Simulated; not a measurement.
# AuTmIn, r2SCAN: a self-consistent calculation at fixed positions

Program: an electronic-structure code (development build), plane waves with its own PAW datasets. The cell is a known structure type with other elements put in, at an estimated volume. It was generated, and needn't be a real material.

## Input

Lengths are in Å, energies in eV and positions fractional. Keys for the starting density, mixing and convergence are left out.

```yaml
crystal:
  lattice:
    - [0.0, 3.253119, 3.253119]
    - [3.253119, 0.0, 3.253119]
    - [3.253119, 3.253119, 0.0]
  atoms:
    - { symbol: Au, position: [0.25, 0.25, 0.25] }
    - { symbol: Tm, position: [0.5, 0.5, 0.5] }
    - { symbol: In, position: [0.0, 0.0, 0.0] }
kpoints:
  mp_grid: { grid: [5, 5, 5], shift: [0.0, 0.0, 0.0] }
magnetization:
  spin_polarized: false
scf:
  occupations: { method: cold, width: 0.0281 }
  lower_state_search: "off"
hamiltonian:
  pseudopotentials: { kind: paw }
  xc: r2scan
basis:
  ecutwfc: 500
```

## Result

- Free energy: -31699.0241 eV per cell, -10566.3414 eV per atom (its zero depends on the PAW datasets)
- Energy extrapolated to zero smearing: -31699.0255 eV per cell
- Valence electrons: 55
- k-points at the start of the run: 10
- Spin: not polarised

Electrons near each atom are the smooth valence density's integral over a sphere (radii in Å: Au 1.40, Tm 1.40, In 1.40). The spheres may overlap, only waves up to 11 Å⁻¹ are summed, and the values aren't ionic charges.

| Atom | Electrons |
|---|---|
| Au 1 | 18.15 |
| Tm 2 | 20.90 |
| In 3 | 11.64 |

Long-wave Fourier components of the smooth valence density, as the integral over the cell of the density times exp(-iG·r), in electrons:

| h k l | d, Å | Re | Im |
|---|---|---|---|
| 0 0 1 | 3.756 | -8.67 | -13.9 |
| 0 1 0 | 3.756 | -8.67 | -13.9 |
| 1 0 0 | 3.756 | -8.67 | -13.9 |
| 1 1 1 | 3.756 | -8.67 | 13.9 |
| 0 1 1 | 3.253 | 12.0 | 0.00 |
| 1 0 1 | 3.253 | 12.0 | 0.00 |
| 1 1 0 | 3.253 | 12.0 | 0.00 |
| 0 1 -1 | 2.300 | 27.6 | 0.00 |
| 1 0 -1 | 2.300 | 27.6 | 0.00 |
| 1 1 2 | 2.300 | 27.6 | 0.00 |
| 1 2 1 | 2.300 | 27.6 | 0.00 |
| 1 -1 0 | 2.300 | 27.6 | 0.00 |
| 2 1 1 | 2.300 | 27.6 | 0.00 |
| 0 1 2 | 1.962 | -6.85 | 6.70 |

This state isn't known to be the ground state. Spin polarisation was switched off, and a magnetic state may lie much lower.
